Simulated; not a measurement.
# Ga4CaBaO8F, a composed functional: a self-consistent calculation at fixed positions

Program: an electronic-structure code (development build), plane waves with its own PAW datasets. The cell is a crystal's, with a point defect. It was generated, and needn't be a real material.

## Input

Lengths are in Å, energies in eV and positions fractional. Keys for the starting density, mixing and convergence are left out.

```yaml
crystal:
  lattice:
    - [-1.1e-05, -0.007833, 5.079031]
    - [4.05413, -4.523379, 2.546495]
    - [4.071965, 4.539356, -2.546512]
  atoms:
    - { symbol: Ga, position: [0.613048, 0.139736, 0.459689] }
    - { symbol: Ga, position: [0.310311, 0.873127, 0.546027] }
    - { symbol: Ga, position: [0.635912, 0.521107, 0.876847] }
    - { symbol: Ga, position: [0.297078, 0.449412, 0.119916] }
    - { symbol: Ca, position: [0.938238, 0.500411, 0.500513] }
    - { symbol: Ba, position: [0.01938, 0.990028, 0.00499] }
    - { symbol: O, position: [0.28652, 0.111248, 0.464388] }
    - { symbol: O, position: [0.926444, 0.873417, 0.529243] }
    - { symbol: O, position: [0.281611, 0.517583, 0.869919] }
    - { symbol: O, position: [0.951136, 0.469579, 0.125845] }
    - { symbol: O, position: [0.411275, 0.680552, 0.333091] }
    - { symbol: O, position: [0.742452, 0.334907, 0.657601] }
    - { symbol: O, position: [0.560591, 0.184293, 0.175736] }
    - { symbol: O, position: [0.58365, 0.821426, 0.826587] }
    - { symbol: F, position: [0.605799, 0.946896, 0.200944] }
kpoints:
  mp_grid: { grid: [4, 3, 3], shift: [0.0, 0.0, 0.5] }
magnetization:
  spin_polarized: false
scf:
  occupations: { method: fermi_dirac, width: 0.022 }
  lower_state_search: "off"
hamiltonian:
  pseudopotentials: { kind: paw }
  xc:
    exchange: { pbe: { weight: 1.0, kappa: 0.805, mu: 0.2127 } }
    correlation: { pbe: { weight: 1.0, beta: 0.0586 } }
total_charge: 1
basis:
  ecutwfc: 420
```

## Result

- Free energy: -28250.1831 eV per cell, -1883.3455 eV per atom (its zero depends on the PAW datasets)
- Energy extrapolated to zero smearing: -28250.1831 eV per cell
- Valence electrons: 126
- k-points at the start of the run: 19
- Spin: not polarised

Electrons near each atom are the smooth valence density's integral over a sphere (radii in Å: Ga 1.40, Ca 1.40, Ba 1.40, O 0.95, F 0.96). The spheres may overlap, only waves up to 11 Å⁻¹ are summed, and the values aren't ionic charges.

| Atom | Electrons |
|---|---|
| Ga 1 | 14.22 |
| Ga 2 | 13.81 |
| Ga 3 | 13.59 |
| Ga 4 | 13.87 |
| Ca 5 | 8.48 |
| Ba 6 | 7.33 |
| O 7 | 5.86 |
| O 8 | 5.69 |
| O 9 | 5.78 |
| O 10 | 5.82 |
| O 11 | 5.75 |
| O 12 | 5.85 |
| O 13 | 5.76 |
| O 14 | 5.67 |
| F 15 | 6.70 |

Long-wave Fourier components of the smooth valence density, as its integral over the cell times exp(-iG·r), in electrons:

| h k l | d, Å | Re | Im |
|---|---|---|---|
| 0 0 1 | 6.060 | -8.63 | -5.97 |
| 0 1 0 | 6.036 | -5.20 | 0.27 |
| 0 1 -1 | 4.527 | -15.4 | 5.98 |
| 1 1 -1 | 4.436 | -16.4 | -5.77 |
| 1 0 0 | 4.424 | -20.8 | 1.46 |
| 1 1 0 | 4.307 | 2.03 | 2.61 |
| 1 0 -1 | 4.307 | 7.74 | -3.54 |
| 0 1 1 | 4.063 | -32.0 | -6.37 |
| 1 1 -2 | 3.128 | -8.34 | -6.09 |
| 1 2 -1 | 3.121 | -14.1 | -3.11 |
| 1 0 1 | 3.120 | -8.92 | 2.85 |
| 1 -1 0 | 3.113 | -15.0 | -0.02 |
| 0 0 2 | 3.030 | 19.7 | -3.62 |
| 0 2 0 | 3.018 | 25.6 | 8.47 |

This state isn't known to be the ground state.
